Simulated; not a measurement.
# V2N4, r2SCAN0: a self-consistent calculation at fixed positions

Program: an electronic-structure code (development build), plane waves with its own PAW datasets. The cell is strained, with displaced atoms. It was generated, and needn't be a real material.

## Input

Lengths are in Å, energies in eV and positions fractional. Keys for the starting density, mixing and convergence are left out.

```yaml
crystal:
  lattice:
    - [-2.15934, 2.158752, 2.518745]
    - [2.156499, -2.15426, 2.512415]
    - [2.167785, 2.162706, -2.514867]
  atoms:
    - { symbol: V, position: [0.246614, 0.24275, 0.995664], spin: 2.0 }
    - { symbol: V, position: [0.747478, 0.747911, 0.997522], spin: 2.0 }
    - { symbol: "N", position: [0.108895, 0.620212, 0.732121] }
    - { symbol: "N", position: [0.619008, 0.890305, 0.502799] }
    - { symbol: "N", position: [0.889428, 0.386113, 0.26806] }
    - { symbol: "N", position: [0.379451, 0.114209, 0.49667] }
kpoints:
  mp_grid: { grid: [6, 6, 6], shift: [0, 0, 0] }
magnetization:
  spin_polarized: true
scf:
  occupations: { method: fermi_dirac }
hamiltonian:
  pseudopotentials: { kind: paw }
  xc: r2scan0
basis:
  ecutwfc: 500
```

## Result

- Free energy: -7370.8126 eV per cell, -1228.4688 eV per atom (its zero depends on the PAW datasets)
- Energy extrapolated to zero smearing: -7370.8124 eV per cell
- Valence electrons: 46
- k-points at the start of the run: 112
- Spin: collinear
- Total spin moment of the cell: about 0.0 μB

Electrons near each atom are the smooth valence density's integral over a sphere (radii in Å: V 1.40, N 1.02). The spheres may overlap, only waves up to 11 Å⁻¹ are summed, and the values aren't ionic charges. The spin moments are the program's own, from other spheres that don't overlap.

| Atom | Electrons | Spin moment, μB |
|---|---|---|
| V 1 | 12.87 | -0.89 |
| V 2 | 12.87 | 0.89 |
| N 3 | 5.24 | 0.00 |
| N 4 | 5.24 | 0.00 |
| N 5 | 5.23 | 0.00 |
| N 6 | 5.25 | 0.00 |

Long-wave Fourier components of the smooth valence density, as its integral over the cell times exp(-iG·r), in electrons:

| h k l | d, Å | Re | Im |
|---|---|---|---|
| 1 0 -1 | 3.281 | 0.12 | -0.01 |
| 1 0 0 | 3.281 | 0.35 | 0.01 |
| 0 1 0 | 3.278 | 0.44 | 0.04 |
| 0 1 -1 | 3.275 | 0.18 | -0.02 |
| 0 0 1 | 3.063 | 9.37 | 0.35 |
| 1 -1 0 | 3.051 | 9.35 | -0.36 |
| 1 1 -1 | 2.516 | -2.92 | -0.53 |
| 1 -1 -1 | 2.162 | 13.0 | -0.39 |
| 1 -1 1 | 2.161 | 13.3 | 0.15 |
| 1 1 0 | 1.944 | -15.0 | -0.47 |
| 1 1 -2 | 1.944 | -14.7 | -0.01 |
| 2 0 -1 | 1.943 | -14.7 | -0.22 |
| 0 2 -1 | 1.939 | -14.9 | -0.24 |
| 1 0 -2 | 1.808 | -4.96 | -0.02 |

This state isn't known to be the ground state. A hybrid can settle in a wrong state on a partly filled d or f shell, so these values are doubtful.
